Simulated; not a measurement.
# F6I2Sn4, r2SCAN: a self-consistent calculation at fixed positions

Program: an electronic-structure code (development build), plane waves with its own PAW datasets. The cell is strained, with displaced atoms. It was generated, and needn't be a real material.

## Input

Lengths are in Å, energies in eV and positions fractional. Keys for the starting density, mixing and convergence are left out.

```yaml
crystal:
  lattice:
    - [0.003322, 4.314912, -0.075835]
    - [6.886918, -2.152326, -0.047741]
    - [0.118508, 0.162045, -9.379509]
  atoms:
    - { symbol: F, position: [0.211944, 0.432125, 0.456068] }
    - { symbol: F, position: [0.808148, 0.573453, 0.965871] }
    - { symbol: F, position: [0.206192, 0.402862, 0.031712] }
    - { symbol: F, position: [0.78921, 0.568886, 0.535248] }
    - { symbol: I, position: [0.017799, 0.013926, 0.747169] }
    - { symbol: I, position: [0.970899, 0.971869, 0.241763] }
    - { symbol: F, position: [0.275744, 0.567719, 0.76478] }
    - { symbol: F, position: [0.697117, 0.434028, 0.247232] }
    - { symbol: Sn, position: [0.347836, 0.718894, 0.556604] }
    - { symbol: Sn, position: [0.601391, 0.272481, 0.058389] }
    - { symbol: Sn, position: [0.373136, 0.73436, 0.942727] }
    - { symbol: Sn, position: [0.63177, 0.28661, 0.433505] }
kpoints:
  mp_grid: { grid: [5, 3, 2], shift: [0.0, 0.5, 0.5] }
magnetization:
  spin_polarized: false
scf:
  occupations: { method: fermi_dirac }
  lower_state_search: "off"
hamiltonian:
  pseudopotentials: { kind: paw }
  xc: r2scan
basis:
  ecutwfc: 500
```

## Result

- Free energy: -44074.5650 eV per cell, -3672.8804 eV per atom (its zero depends on the PAW datasets)
- Energy extrapolated to zero smearing: -44074.5650 eV per cell
- Valence electrons: 132
- k-points at the start of the run: 15
- Spin: not polarised

Electrons near each atom are the smooth valence density's integral over a sphere (radii in Å: F 0.96, I 1.40, Sn 1.40). The spheres may overlap, only waves up to 11 Å⁻¹ are summed, and the values aren't ionic charges.

| Atom | Electrons |
|---|---|
| F 1 | 6.74 |
| F 2 | 6.72 |
| F 3 | 6.73 |
| F 4 | 6.74 |
| I 5 | 15.09 |
| I 6 | 15.10 |
| F 7 | 6.75 |
| F 8 | 6.78 |
| Sn 9 | 11.96 |
| Sn 10 | 12.04 |
| Sn 11 | 11.99 |
| Sn 12 | 12.11 |

Long-wave Fourier components of the smooth valence density, as the integral over the cell of the density times exp(-iG·r), in electrons:

| h k l | d, Å | Re | Im |
|---|---|---|---|
| 0 0 1 | 9.373 | 1.72 | -1.10 |
| 0 1 0 | 6.887 | -13.7 | 0.73 |
| 0 1 1 | 5.617 | -18.4 | -0.02 |
| 0 1 -1 | 5.485 | 22.7 | -1.58 |
| 0 0 2 | 4.686 | 14.6 | 0.69 |
| 1 0 0 | 4.117 | 1.31 | -1.52 |
| 1 -1 0 | 4.115 | 4.34 | -2.87 |
| 0 1 2 | 3.920 | -37.0 | -4.27 |
| 0 1 -2 | 3.830 | -36.5 | 2.76 |
| 1 0 1 | 3.827 | 18.8 | 1.54 |
| 1 -1 1 | 3.804 | -15.5 | -2.01 |
| 1 -1 -1 | 3.733 | 18.6 | 2.01 |
| 1 0 -1 | 3.714 | -20.7 | -3.05 |
| 0 2 0 | 3.443 | 9.03 | 3.92 |

This state isn't known to be the ground state.
